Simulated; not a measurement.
# Cr2F6, r2SCAN: a self-consistent calculation at fixed positions

Program: an electronic-structure code (development build), plane waves with its own PAW datasets. The cell matches entry 2102657 of the Crystallography Open Database, at 1.017 times its volume per atom.

## Input

Lengths are in Å, energies in eV and positions fractional. Keys for the starting density, mixing and convergence are left out.

```yaml
crystal:
  lattice:
    - [2.34504494, 1.35391035, 4.42202296]
    - [-2.34504494, 1.35391035, 4.42202296]
    - [0.0, -2.70782071, 4.42202296]
  atoms:
    - { symbol: Cr, position: [0.0, 0.0, 0.0] }
    - { symbol: Cr, position: [0.5, 0.5, 0.5] }
    - { symbol: F, position: [0.908, 0.592, 0.25] }
    - { symbol: F, position: [0.25, 0.908, 0.592] }
    - { symbol: F, position: [0.592, 0.25, 0.908] }
    - { symbol: F, position: [0.092, 0.408, 0.75] }
    - { symbol: F, position: [0.75, 0.092, 0.408] }
    - { symbol: F, position: [0.408, 0.75, 0.092] }
kpoints:
  mp_grid: { grid: [5, 5, 5], shift: [0.0, 0.0, 0.0] }
magnetization:
  spin_polarized: true
scf:
  occupations: { method: fermi_dirac }
hamiltonian:
  pseudopotentials: { kind: paw }
  xc: r2scan
total_charge: 2
basis:
  ecutwfc: 500
```

## Result

- Free energy: -11641.8544 eV per cell, -1455.2318 eV per atom (its zero depends on the PAW datasets)
- Energy extrapolated to zero smearing: -11641.8012 eV per cell
- Valence electrons: 68
- k-points at the start of the run: 19
- Spin: collinear
- Total spin moment of the cell: about 4.0 μB

Electrons near each atom are the smooth valence density's integral over a sphere (radii in Å: Cr 1.40, F 0.96). The spheres may overlap, only waves up to 11 Å⁻¹ are summed, and the values aren't ionic charges. The spin moments are the program's own, from other spheres that don't overlap.

| Atom | Electrons | Spin moment, μB |
|---|---|---|
| Cr 1 | 13.93 | 1.83 |
| Cr 2 | 13.93 | 1.83 |
| F 3 | 6.66 | -0.06 |
| F 4 | 6.66 | -0.06 |
| F 5 | 6.66 | -0.06 |
| F 6 | 6.66 | -0.06 |
| F 7 | 6.66 | -0.06 |
| F 8 | 6.66 | -0.06 |

Long-wave Fourier components of the smooth valence density, as its integral over the cell times exp(-iG·r), in electrons:

| h k l | d, Å | Re | Im |
|---|---|---|---|
| 0 1 1 | 3.464 | 20.5 | 0.00 |
| 1 0 1 | 3.464 | 20.5 | 0.00 |
| 1 1 0 | 3.464 | 20.5 | 0.00 |
| 1 1 2 | 2.569 | 15.3 | 0.00 |
| 1 2 1 | 2.569 | 15.3 | 0.00 |
| 2 1 1 | 2.569 | 15.3 | 0.00 |
| 0 1 -1 | 2.345 | 1.38 | 0.00 |
| 1 0 -1 | 2.345 | 1.38 | 0.00 |
| 1 -1 0 | 2.345 | 1.38 | 0.00 |
| 2 2 2 | 2.211 | -11.8 | 0.00 |
| 0 1 2 | 2.072 | 21.2 | 0.00 |
| 0 2 1 | 2.072 | -21.2 | 0.00 |
| 1 2 0 | 2.072 | 21.2 | 0.00 |
| 2 0 1 | 2.072 | 21.2 | 0.00 |

This state isn't known to be the ground state.
